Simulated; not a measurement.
# Pt4Sn8, PBE: a self-consistent calculation at fixed positions

Program: an electronic-structure code (development build), plane waves with its own PAW datasets. The cell is a crystal's, with a point defect. It was generated, and needn't be a real material.

## Input

Lengths are in Å, energies in eV and positions fractional. Keys for the starting density, mixing and convergence are left out.

```yaml
crystal:
  lattice:
    - [6.604145, -0.093735, -0.189829]
    - [-0.093735, 5.84014, -0.077164]
    - [-0.189829, -0.077164, 6.492918]
  atoms:
    - { symbol: Pt, position: [0.992233, 0.004487, 0.995095] }
    - { symbol: Pt, position: [0.488473, 0.012239, 0.504443] }
    - { symbol: Sn, position: [0.496336, 0.503214, 0.002534] }
    - { symbol: Pt, position: [0.014566, 0.485398, 0.503494] }
    - { symbol: Sn, position: [0.383053, 0.397758, 0.383596] }
    - { symbol: Sn, position: [0.101007, 0.618117, 0.878992] }
    - { symbol: Pt, position: [0.882924, 0.100423, 0.606647] }
    - { symbol: Sn, position: [0.621757, 0.877055, 0.119326] }
    - { symbol: Sn, position: [0.614663, 0.640123, 0.583534] }
    - { symbol: Sn, position: [0.900124, 0.399763, 0.107715] }
    - { symbol: Sn, position: [0.11742, 0.858031, 0.389125] }
    - { symbol: Sn, position: [0.382417, 0.11989, 0.896407] }
kpoints:
  mp_grid: { grid: [3, 3, 3], shift: [0.5, 0.0, 0.5] }
magnetization:
  spin_polarized: false
scf:
  occupations: { method: fermi_dirac, width: 0.0792 }
  lower_state_search: "off"
hamiltonian:
  pseudopotentials: { kind: paw }
  xc: pbe
basis:
  ecutwfc: 420
```

## Result

- Free energy: -98280.2467 eV per cell, -8190.0206 eV per atom (its zero depends on the PAW datasets)
- Energy extrapolated to zero smearing: -98280.1854 eV per cell
- Valence electrons: 184
- k-points at the start of the run: 14
- Spin: not polarised

Electrons near each atom are the smooth valence density's integral over a sphere (radii in Å: Pt 1.40, Sn 1.40). The spheres may overlap, only waves up to 11 Å⁻¹ are summed, and the values aren't ionic charges.

| Atom | Electrons |
|---|---|
| Pt 1 | 17.22 |
| Pt 2 | 17.30 |
| Sn 3 | 12.87 |
| Pt 4 | 17.32 |
| Sn 5 | 12.68 |
| Sn 6 | 12.64 |
| Pt 7 | 17.03 |
| Sn 8 | 12.58 |
| Sn 9 | 12.61 |
| Sn 10 | 12.59 |
| Sn 11 | 12.50 |
| Sn 12 | 12.56 |

Long-wave Fourier components of the smooth valence density, as its integral over the cell times exp(-iG·r), in electrons:

| h k l | d, Å | Re | Im |
|---|---|---|---|
| 1 0 0 | 6.593 | 8.45 | 0.47 |
| 0 0 1 | 6.483 | -8.51 | 1.08 |
| 0 1 0 | 5.837 | 5.80 | 0.33 |
| 1 0 -1 | 4.764 | 4.33 | -4.32 |
| 1 0 1 | 4.493 | 1.95 | 4.29 |
| 1 -1 0 | 4.440 | -2.26 | 6.88 |
| 0 1 -1 | 4.396 | -1.80 | -5.18 |
| 1 1 0 | 4.304 | -3.72 | 3.62 |
| 0 1 1 | 4.282 | 3.73 | 5.27 |
| 1 -1 -1 | 3.697 | 16.7 | -3.98 |
| 1 1 -1 | 3.685 | 12.6 | -2.27 |
| 1 -1 1 | 3.631 | 14.3 | -5.61 |
| 1 1 1 | 3.494 | 9.87 | 0.46 |
| 2 0 0 | 3.297 | 54.5 | 4.07 |

This state isn't known to be the ground state.
